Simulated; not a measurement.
# Bi2, r2SCANh: a self-consistent calculation at fixed positions

Program: an electronic-structure code (development build), plane waves with its own PAW datasets. The cell is a known structure type with other elements put in, at an estimated volume. It was generated, and needn't be a real material.

## Input

Lengths are in Å, energies in eV and positions fractional. Keys for the starting density, mixing and convergence are left out.

```yaml
crystal:
  lattice:
    - [2.841874, 4.922269, 0.0]
    - [-2.841874, 4.922269, 0.0]
    - [0.0, -3.281512, 7.916895]
  atoms:
    - { symbol: Bi, position: [0.07, 0.07, 0.21] }
    - { symbol: Bi, position: [0.93, 0.93, 0.79] }
kpoints:
  mp_grid: { grid: [3, 3, 2], shift: [0, 0, 0] }
magnetization:
  spin_polarized: false
scf:
  occupations: { method: gaussian, width: 0.0569 }
hamiltonian:
  pseudopotentials: { kind: paw }
  xc: r2scanh
basis:
  ecutwfc: 500
```

## Result

The hybrid ran on the mesh above. Its free energy and density were then corrected to a 4×4×3 mesh, by adding the change that an r2SCAN run showed between the two meshes.

- Free energy: -24815.8351 eV per cell, -12407.9176 eV per atom (its zero depends on the PAW datasets)
- Valence electrons: 30
- k-points at the start of the run: 8
- Spin: not polarised

Electrons near each atom are the smooth valence density's integral over a sphere (radii in Å: Bi 1.40). The spheres may overlap, only waves up to 11 Å⁻¹ are summed, and the values aren't ionic charges.

| Atom | Electrons |
|---|---|
| Bi 1 | 12.61 |
| Bi 2 | 12.61 |

Long-wave Fourier components of the smooth valence density, as its integral over the cell times exp(-iG·r), in electrons:

| h k l | d, Å | Re | Im |
|---|---|---|---|
| 0 0 1 | 7.917 | 6.90 | 0.00 |
| 0 1 0 | 4.820 | 20.4 | 0.00 |
| 1 0 0 | 4.820 | 20.4 | 0.00 |
| 1 1 -1 | 4.820 | 20.4 | 0.00 |
| 1 0 -1 | 4.547 | 14.0 | 0.00 |
| 0 1 -1 | 4.547 | 14.0 | 0.00 |
| 1 1 0 | 4.547 | 14.0 | 0.00 |
| 0 0 2 | 3.958 | -17.2 | 0.00 |
| 1 0 1 | 3.789 | -3.58 | 0.00 |
| 1 1 -2 | 3.789 | -3.58 | 0.00 |
| 0 1 1 | 3.789 | -3.58 | 0.00 |
| 1 0 -2 | 3.418 | -10.4 | 0.00 |
| 1 1 1 | 3.418 | -10.4 | 0.00 |
| 0 1 -2 | 3.418 | -10.4 | 0.00 |

This state isn't known to be the ground state.
